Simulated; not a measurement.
# NdRbO2, a composed functional: a self-consistent calculation at fixed positions

Program: an electronic-structure code (development build), plane waves with its own PAW datasets. The cell matches entry 1534329 of the Crystallography Open Database, at 1.012 times its volume per atom.

## Input

Lengths are in Å, energies in eV and positions fractional. Keys for the starting density, mixing and convergence are left out.

```yaml
crystal:
  lattice:
    - [1.826127, 3.162944, 0.0]
    - [-1.826127, 3.162944, 0.0]
    - [0.0, -2.108629, 6.552241]
  atoms:
    - { symbol: Nd, position: [0.5, 0.5, 0.5] }
    - { symbol: Rb, position: [0.0, 0.0, 0.0] }
    - { symbol: O, position: [0.22, 0.22, 0.66] }
    - { symbol: O, position: [0.78, 0.78, 0.34] }
kpoints:
  mp_grid: { grid: [4, 4, 2], shift: [0, 0, 0] }
magnetization:
  spin_polarized: false
scf:
  occupations: { method: fermi_dirac }
hamiltonian:
  pseudopotentials: { kind: paw }
  xc:
    exchange: pbe
    correlation: pbe
    exx: [{ coeff: 0.328, omega: 0.77 }, { coeff: 0.13 }]
basis:
  ecutwfc: 420
```

## Result

The hybrid ran on the mesh above. Its free energy and density were then corrected to a 6×6×3 mesh, by adding the change that a PBE run showed between the two meshes.

- Free energy: -11739.9232 eV per cell, -2934.9808 eV per atom (its zero depends on the PAW datasets)
- Valence electrons: 35
- k-points at the start of the run: 14
- Spin: not polarised

Electrons near each atom are the smooth valence density's integral over a sphere (radii in Å: Nd 1.40, Rb 1.40, O 0.95). The spheres may overlap, only waves up to 11 Å⁻¹ are summed, and the values aren't ionic charges.

| Atom | Electrons |
|---|---|
| Nd 1 | 11.61 |
| Rb 2 | 7.48 |
| O 3 | 5.69 |
| O 4 | 5.69 |

Long-wave Fourier components of the smooth valence density, as its integral over the cell times exp(-iG·r), in electrons:

| h k l | d, Å | Re | Im |
|---|---|---|---|
| 0 0 1 | 6.552 | -10.5 | 0.00 |
| 0 0 2 | 3.276 | 7.65 | 0.00 |
| 0 1 0 | 3.123 | -0.68 | 0.00 |
| 1 0 0 | 3.123 | -0.68 | 0.00 |
| 1 1 -1 | 3.123 | -0.67 | 0.00 |
| 0 1 -1 | 3.011 | 2.15 | 0.00 |
| 1 0 -1 | 3.011 | 2.15 | 0.00 |
| 1 1 0 | 3.011 | 2.16 | 0.00 |
| 0 1 1 | 2.660 | 15.3 | 0.00 |
| 1 0 1 | 2.660 | 15.3 | 0.00 |
| 1 1 -2 | 2.660 | 15.3 | 0.00 |
| 0 1 -2 | 2.464 | 4.39 | 0.00 |
| 1 0 -2 | 2.464 | 4.39 | 0.00 |
| 1 1 1 | 2.464 | 4.37 | 0.00 |

A later search on this cell and these settings reached a lower state, so the state above isn't the ground state.
